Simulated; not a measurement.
# Au3Cr, PBE: a self-consistent calculation at fixed positions

Program: an electronic-structure code (development build), plane waves with its own PAW datasets. The cell is a known structure type with other elements put in, then strained and with its atoms displaced. It was generated, and needn't be a real material.

## Input

Lengths are in Å, energies in eV and positions fractional. Keys for the starting density, mixing and convergence are left out.

```yaml
crystal:
  lattice:
    - [4.11549, 0.059156, 0.045037]
    - [0.059156, 4.192976, 0.008246]
    - [0.045037, 0.008246, 4.10212]
  atoms:
    - { symbol: Au, position: [0.024549, 0.537271, 0.490415] }
    - { symbol: Au, position: [0.495897, 0.988984, 0.493074] }
    - { symbol: Au, position: [0.481773, 0.511318, 0.046132] }
    - { symbol: Cr, position: [0.052705, 0.007059, 0.002225] }
kpoints:
  mp_grid: { grid: [5, 4, 5], shift: [0.5, 0.0, 0.0] }
magnetization:
  spin_polarized: false
scf:
  occupations: { method: fermi_dirac }
  lower_state_search: "off"
hamiltonian:
  pseudopotentials: { kind: paw }
  xc: pbe
basis:
  ecutwfc: 420
```

## Result

- Free energy: -42823.2378 eV per cell, -10705.8094 eV per atom (its zero depends on the PAW datasets)
- Energy extrapolated to zero smearing: -42823.0736 eV per cell
- Valence electrons: 71
- k-points at the start of the run: 51
- Spin: not polarised

Electrons near each atom are the smooth valence density's integral over a sphere (radii in Å: Au 1.40, Cr 1.40). The spheres may overlap, only waves up to 11 Å⁻¹ are summed, and the values aren't ionic charges.

| Atom | Electrons |
|---|---|
| Au 1 | 17.89 |
| Au 2 | 17.88 |
| Au 3 | 17.90 |
| Cr 4 | 12.99 |

Long-wave Fourier components of the smooth valence density, as its integral over the cell times exp(-iG·r), in electrons:

| h k l | d, Å | Re | Im |
|---|---|---|---|
| 0 1 0 | 4.192 | -3.13 | 4.96 |
| 1 0 0 | 4.114 | -4.15 | -7.88 |
| 0 0 1 | 4.101 | -4.04 | -5.79 |
| 1 1 0 | 2.978 | -2.09 | 0.40 |
| 0 1 1 | 2.937 | -1.67 | 0.24 |
| 1 0 1 | 2.937 | -2.64 | 0.72 |
| 0 1 -1 | 2.926 | -2.50 | -6.36 |
| 1 -1 0 | 2.895 | -2.77 | -0.94 |
| 1 0 -1 | 2.873 | -1.49 | -5.07 |
| 1 1 1 | 2.431 | 34.5 | -7.01 |
| 1 1 -1 | 2.389 | 33.3 | -3.28 |
| 1 -1 1 | 2.380 | 34.6 | -1.98 |
| 1 -1 -1 | 2.351 | 33.2 | 1.42 |
| 0 2 0 | 2.096 | 28.7 | -4.07 |

This state isn't known to be the ground state.
